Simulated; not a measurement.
# Mo4Ag8Ga, BLYP: a self-consistent calculation at fixed positions

Program: an electronic-structure code (development build), plane waves with its own PAW datasets. The cell is a known structure type with other elements put in, at an estimated volume. It was generated, and needn't be a real material.

## Input

Lengths are in Å, energies in eV and positions fractional. Keys for the starting density, mixing and convergence are left out.

```yaml
crystal:
  lattice:
    - [0.0, 6.761651, 0.0]
    - [3.408835, -3.380826, 4.801626]
    - [3.408835, 3.380826, -4.801626]
  atoms:
    - { symbol: Mo, position: [0.707, 0.901, 0.099] }
    - { symbol: Mo, position: [0.095, 0.901, 0.099] }
    - { symbol: Mo, position: [0.1, 0.889, 0.689] }
    - { symbol: Mo, position: [0.1, 0.311, 0.111] }
    - { symbol: Ag, position: [0.404, 0.142, 0.858] }
    - { symbol: Ag, position: [0.88, 0.142, 0.858] }
    - { symbol: Ag, position: [0.865, 0.15, 0.42] }
    - { symbol: Ag, position: [0.865, 0.58, 0.85] }
    - { symbol: Ag, position: [0.918, 0.64, 0.36] }
    - { symbol: Ag, position: [0.362, 0.64, 0.36] }
    - { symbol: Ag, position: [0.368, 0.641, 0.905] }
    - { symbol: Ag, position: [0.368, 0.095, 0.359] }
    - { symbol: Ga, position: [0.5, 0.5, 0.5] }
kpoints:
  mp_grid: { grid: [3, 3, 3], shift: [0.0, 0.5, 0.5] }
magnetization:
  spin_polarized: false
scf:
  occupations: { method: fermi_dirac }
  lower_state_search: "off"
hamiltonian:
  pseudopotentials: { kind: paw }
  xc: blyp
basis:
  ecutwfc: 420
```

## Result

- Free energy: -84491.4633 eV per cell, -6499.3433 eV per atom (its zero depends on the PAW datasets)
- Energy extrapolated to zero smearing: -84491.3177 eV per cell
- Valence electrons: 221
- k-points at the start of the run: 8
- Spin: not polarised

Electrons near each atom are the smooth valence density's integral over a sphere (radii in Å: Mo 1.40, Ag 1.40, Ga 1.40). The spheres may overlap, only waves up to 11 Å⁻¹ are summed, and the values aren't ionic charges.

| Atom | Electrons |
|---|---|
| Mo 1 | 13.28 |
| Mo 2 | 13.28 |
| Mo 3 | 13.39 |
| Mo 4 | 13.39 |
| Ag 5 | 18.67 |
| Ag 6 | 18.67 |
| Ag 7 | 18.64 |
| Ag 8 | 18.64 |
| Ag 9 | 18.50 |
| Ag 10 | 18.50 |
| Ag 11 | 18.44 |
| Ag 12 | 18.44 |
| Ga 13 | 12.71 |

Long-wave Fourier components of the smooth valence density, as its integral over the cell times exp(-iG·r), in electrons:

| h k l | d, Å | Re | Im |
|---|---|---|---|
| 0 0 1 | 5.559 | 10.1 | -8.01 |
| 0 1 0 | 5.559 | 10.1 | 8.01 |
| 1 0 0 | 5.529 | 15.5 | -11.0 |
| 1 -1 1 | 5.529 | 15.5 | 11.0 |
| 0 1 -1 | 4.802 | 5.37 | 0.84 |
| 1 0 1 | 4.801 | 4.44 | 0.00 |
| 1 -1 0 | 4.801 | 4.44 | 0.00 |
| 0 1 1 | 3.409 | 15.4 | 0.00 |
| 1 1 0 | 3.395 | 15.3 | -1.43 |
| 1 -1 2 | 3.395 | 15.3 | 1.43 |
| 1 -2 1 | 3.395 | 15.3 | 1.43 |
| 1 0 -1 | 3.395 | 15.3 | -1.43 |
| 2 -1 1 | 3.381 | 15.8 | 0.00 |
| 1 0 2 | 2.902 | -12.5 | -9.53 |

This state isn't known to be the ground state.
